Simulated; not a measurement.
# O6Rb2Na3B2, r2SCAN: a self-consistent calculation at fixed positions

Program: an electronic-structure code (development build), plane waves with its own PAW datasets. The cell is a crystal's, with a point defect. It was generated, and needn't be a real material.

## Input

Lengths are in Å, energies in eV and positions fractional. Keys for the starting density, mixing and convergence are left out.

```yaml
crystal:
  lattice:
    - [6.207318, 0.053294, -0.05706]
    - [0.049357, 5.686264, -0.045224]
    - [-0.051627, -0.044181, 5.686119]
  atoms:
    - { symbol: O, position: [0.250137, 0.952893, 0.660087] }
    - { symbol: O, position: [0.245555, 0.540119, 0.654788] }
    - { symbol: O, position: [0.751164, 0.044016, 0.347224] }
    - { symbol: O, position: [0.744414, 0.460729, 0.342813] }
    - { symbol: Rb, position: [0.748453, 0.745632, 0.892422] }
    - { symbol: Rb, position: [0.249952, 0.26108, 0.116997] }
    - { symbol: O, position: [0.25119, 0.754993, 0.034784] }
    - { symbol: O, position: [0.751712, 0.249654, 0.962482] }
    - { symbol: Na, position: [0.481142, 0.755008, 0.367962] }
    - { symbol: Na, position: [0.976444, 0.254614, 0.630164] }
    - { symbol: Na, position: [0.520904, 0.253641, 0.634533] }
    - { symbol: B, position: [0.249147, 0.75343, 0.790582] }
    - { symbol: B, position: [0.753667, 0.246835, 0.207623] }
kpoints:
  mp_grid: { grid: [3, 3, 3], shift: [0.5, 0.5, 0.5] }
magnetization:
  spin_polarized: false
scf:
  occupations: { method: fermi_dirac }
  lower_state_search: "off"
hamiltonian:
  pseudopotentials: { kind: paw }
  xc: r2scan
total_charge: 1
basis:
  ecutwfc: 500
```

## Result

- Free energy: -14759.8153 eV per cell, -1135.3704 eV per atom (its zero depends on the PAW datasets)
- Energy extrapolated to zero smearing: -14759.6925 eV per cell
- Valence electrons: 86
- k-points at the start of the run: 14
- Spin: not polarised

Electrons near each atom are the smooth valence density's integral over a sphere (radii in Å: O 0.95, Rb 1.40, Na 1.40, B 1.15). The spheres may overlap, only waves up to 11 Å⁻¹ are summed, and the values aren't ionic charges.

| Atom | Electrons |
|---|---|
| O 1 | 5.76 |
| O 2 | 5.71 |
| O 3 | 5.72 |
| O 4 | 5.70 |
| Rb 5 | 7.45 |
| Rb 6 | 7.45 |
| O 7 | 5.73 |
| O 8 | 5.78 |
| Na 9 | 8.35 |
| Na 10 | 8.36 |
| Na 11 | 8.36 |
| B 12 | 5.15 |
| B 13 | 4.94 |

Long-wave Fourier components of the smooth valence density, as its integral over the cell times exp(-iG·r), in electrons:

| h k l | d, Å | Re | Im |
|---|---|---|---|
| 1 0 0 | 6.206 | -7.98 | 1.33 |
| 0 1 0 | 5.685 | -0.66 | -7.76 |
| 0 0 1 | 5.685 | -6.07 | 5.75 |
| 1 0 -1 | 4.230 | -4.12 | -6.18 |
| 1 1 0 | 4.228 | 10.9 | -7.42 |
| 1 -1 0 | 4.157 | -11.3 | 7.44 |
| 1 0 1 | 4.155 | 13.6 | 4.76 |
| 0 1 -1 | 4.051 | -3.76 | 5.27 |
| 0 1 1 | 3.989 | 3.78 | 4.91 |
| 1 1 -1 | 3.432 | 3.22 | 3.35 |
| 1 -1 -1 | 3.357 | -3.54 | -3.42 |
| 1 1 1 | 3.355 | -6.52 | 5.47 |
| 1 -1 1 | 3.354 | 7.37 | -6.15 |
| 2 0 0 | 3.103 | -19.2 | 1.43 |

This state isn't known to be the ground state.
